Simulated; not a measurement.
# Au2SmIn, a composed functional: a self-consistent calculation at fixed positions

Program: an electronic-structure code (development build), plane waves with its own PAW datasets. The cell is a known structure type with other elements put in, then strained and with its atoms displaced. It was generated, and needn't be a real material.

## Input

Lengths are in Å, energies in eV and positions fractional. Keys for the starting density, mixing and convergence are left out.

```yaml
crystal:
  lattice:
    - [0.038815, 3.45363, 3.596521]
    - [3.584655, 0.002282, 3.633053]
    - [3.680391, 3.585899, -0.093454]
  atoms:
    - { symbol: Au, position: [0.273431, 0.193216, 0.286126] }
    - { symbol: Au, position: [0.709124, 0.742624, 0.865949] }
    - { symbol: Sm, position: [0.544432, 0.428475, 0.504025] }
    - { symbol: In, position: [0.931426, 0.000769, 0.991295] }
kpoints:
  mp_grid: { grid: [5, 4, 4], shift: [0.0, 0.5, 0.0] }
magnetization:
  spin_polarized: false
scf:
  occupations: { method: fermi_dirac }
  lower_state_search: "off"
hamiltonian:
  pseudopotentials: { kind: paw }
  xc: { exchange: { pbe: 0.88, slater: 0.12 }, correlation: lyp }
basis:
  ecutwfc: 420
```

## Result

- Free energy: -39952.4556 eV per cell, -9988.1139 eV per atom (its zero depends on the PAW datasets)
- Energy extrapolated to zero smearing: -39952.1145 eV per cell
- Valence electrons: 67
- k-points at the start of the run: 40
- Spin: not polarised

Electrons near each atom are the smooth valence density's integral over a sphere (radii in Å: Au 1.40, Sm 1.40, In 1.40). The spheres may overlap, only waves up to 11 Å⁻¹ are summed, and the values aren't ionic charges.

| Atom | Electrons |
|---|---|
| Au 1 | 17.89 |
| Au 2 | 17.96 |
| Sm 3 | 13.77 |
| In 4 | 11.57 |

Long-wave Fourier components of the smooth valence density, as its integral over the cell times exp(-iG·r), in electrons:

| h k l | d, Å | Re | Im |
|---|---|---|---|
| 0 0 1 | 4.277 | 4.81 | -2.59 |
| 1 1 1 | 4.133 | -8.37 | 4.07 |
| 0 1 0 | 4.127 | 3.89 | -4.01 |
| 1 0 0 | 4.069 | -7.83 | 6.65 |
| 1 1 0 | 3.659 | -8.21 | -1.54 |
| 0 1 1 | 3.611 | -5.92 | 11.4 |
| 1 0 1 | 3.515 | -7.15 | 11.9 |
| 1 0 -1 | 2.589 | 28.9 | 9.76 |
| 0 1 -1 | 2.582 | 28.6 | 15.6 |
| 1 1 2 | 2.567 | 26.5 | -7.44 |
| 1 2 1 | 2.552 | 30.3 | 6.61 |
| 2 1 1 | 2.491 | 29.9 | 0.75 |
| 1 -1 0 | 2.473 | 28.5 | -4.67 |
| 1 1 -1 | 2.235 | -4.48 | -2.44 |

This state isn't known to be the ground state.
